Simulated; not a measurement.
# Bi2Cd2I2Se4, PBE: a self-consistent calculation at fixed positions

Program: an electronic-structure code (development build), plane waves with its own PAW datasets. The cell matches entry 4001496 of the Crystallography Open Database, at 1.024 times its volume per atom.

## Input

Lengths are in Å, energies in eV and positions fractional. Keys for the starting density, mixing and convergence are left out.

```yaml
crystal:
  lattice:
    - [0.0, 4.224705, 0.0]
    - [6.882782, -2.112352, 0.0]
    - [0.157771, 0.0, -10.271314]
  atoms:
    - { symbol: Bi, position: [0.28679, 0.57358, 0.31286] }
    - { symbol: Bi, position: [0.71321, 0.42642, 0.68714] }
    - { symbol: Cd, position: [0.0, 0.0, 0.5] }
    - { symbol: Cd, position: [0.0, 0.0, 0.0] }
    - { symbol: I, position: [0.36088, 0.72176, 0.9234] }
    - { symbol: I, position: [0.63912, 0.27824, 0.0766] }
    - { symbol: Se, position: [0.92128, 0.84256, 0.25835] }
    - { symbol: Se, position: [0.07872, 0.15744, 0.74165] }
    - { symbol: Se, position: [0.35803, 0.71606, 0.55798] }
    - { symbol: Se, position: [0.64197, 0.28394, 0.44202] }
kpoints:
  mp_grid: { grid: [5, 3, 2], shift: [0.5, 0.0, 0.0] }
magnetization:
  spin_polarized: false
scf:
  occupations: { method: fermi_dirac }
  lower_state_search: "off"
hamiltonian:
  pseudopotentials: { kind: paw }
  xc: pbe
basis:
  ecutwfc: 420
```

## Result

- Free energy: -78208.8174 eV per cell, -7820.8817 eV per atom (its zero depends on the PAW datasets)
- Energy extrapolated to zero smearing: -78208.8173 eV per cell
- Valence electrons: 168
- k-points at the start of the run: 16
- Spin: not polarised

Electrons near each atom are the smooth valence density's integral over a sphere (radii in Å: Bi 1.40, Cd 1.40, I 1.40, Se 1.40). The spheres may overlap, only waves up to 11 Å⁻¹ are summed, and the values aren't ionic charges.

| Atom | Electrons |
|---|---|
| Bi 1 | 12.65 |
| Bi 2 | 12.65 |
| Cd 3 | 18.62 |
| Cd 4 | 18.59 |
| I 5 | 15.09 |
| I 6 | 15.09 |
| Se 7 | 14.98 |
| Se 8 | 14.98 |
| Se 9 | 14.98 |
| Se 10 | 14.98 |

Long-wave Fourier components of the smooth valence density, as its integral over the cell times exp(-iG·r), in electrons:

| h k l | d, Å | Re | Im |
|---|---|---|---|
| 0 0 1 | 10.271 | -12.5 | 0.00 |
| 0 1 0 | 6.882 | 18.0 | 0.00 |
| 0 1 1 | 5.758 | 19.2 | 0.00 |
| 0 1 -1 | 5.677 | -1.97 | 0.00 |
| 0 0 2 | 5.136 | 27.1 | 0.00 |
| 0 1 2 | 4.147 | 11.5 | 0.00 |
| 0 1 -2 | 4.086 | 36.1 | 0.00 |
| 1 0 0 | 4.039 | 17.2 | 0.00 |
| 1 -1 0 | 4.039 | 17.2 | 0.00 |
| 1 0 1 | 3.764 | 11.2 | 0.00 |
| 1 -1 -1 | 3.764 | 11.2 | 0.00 |
| 1 -1 1 | 3.753 | -8.50 | 0.00 |
| 1 0 -1 | 3.753 | -8.50 | 0.00 |
| 0 2 0 | 3.441 | -12.2 | 0.00 |

This state isn't known to be the ground state.
